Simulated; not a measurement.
# O3SbN, r2SCAN: a self-consistent calculation at fixed positions

Program: an electronic-structure code (development build), plane waves with its own PAW datasets. The cell is a known structure type with other elements put in, at an estimated volume. It was generated, and needn't be a real material.

## Input

Lengths are in Å, energies in eV and positions fractional. Keys for the starting density, mixing and convergence are left out.

```yaml
crystal:
  lattice:
    - [2.747842, 1.586472, 2.993223]
    - [-2.747842, 1.586472, 2.993223]
    - [0.0, -3.172933, 2.993223]
  atoms:
    - { symbol: O, position: [0.5573, 0.1571, 0.5573] }
    - { symbol: O, position: [0.5573, 0.5573, 0.1571] }
    - { symbol: O, position: [0.1571, 0.5573, 0.5573] }
    - { symbol: Sb, position: [0.0, 0.0, 0.0] }
    - { symbol: "N", position: [0.4269, 0.4269, 0.4269] }
kpoints:
  mp_grid: { grid: [4, 4, 4], shift: [0.0, 0.0, 0.0] }
magnetization:
  spin_polarized: false
scf:
  occupations: { method: fermi_dirac, width: 0.0763 }
  lower_state_search: "off"
hamiltonian:
  pseudopotentials: { kind: paw }
  xc: r2scan
basis:
  ecutwfc: 500
```

## Result

- Free energy: -8581.2360 eV per cell, -1716.2472 eV per atom (its zero depends on the PAW datasets)
- Energy extrapolated to zero smearing: -8581.2188 eV per cell
- Valence electrons: 38
- k-points at the start of the run: 13
- Spin: not polarised

Electrons near each atom are the smooth valence density's integral over a sphere (radii in Å: O 0.95, Sb 1.40, N 1.02). The spheres may overlap, only waves up to 11 Å⁻¹ are summed, and the values aren't ionic charges.

| Atom | Electrons |
|---|---|
| O 1 | 5.92 |
| O 2 | 5.92 |
| O 3 | 5.92 |
| Sb 4 | 12.63 |
| N 5 | 6.59 |

Long-wave Fourier components of the smooth valence density, as its integral over the cell times exp(-iG·r), in electrons:

| h k l | d, Å | Re | Im |
|---|---|---|---|
| 0 1 0 | 4.205 | 0.88 | -2.33 |
| 1 0 0 | 4.205 | 0.88 | -2.33 |
| 0 0 1 | 4.205 | 0.88 | -2.33 |
| 0 1 1 | 3.266 | 12.6 | 8.42 |
| 1 0 1 | 3.266 | 12.6 | 8.42 |
| 1 1 0 | 3.266 | 12.6 | 8.42 |
| 1 1 1 | 2.993 | 6.19 | -15.9 |
| 1 -1 0 | 2.748 | 8.26 | 0.00 |
| 0 1 -1 | 2.748 | 8.26 | 0.00 |
| 1 0 -1 | 2.748 | 8.26 | 0.00 |
| 1 -1 1 | 2.300 | 12.3 | -5.95 |
| 1 -1 -1 | 2.300 | 12.3 | 5.95 |
| 1 1 -1 | 2.300 | 12.3 | -5.95 |
| 0 2 0 | 2.103 | 11.1 | -5.57 |

This state isn't known to be the ground state.
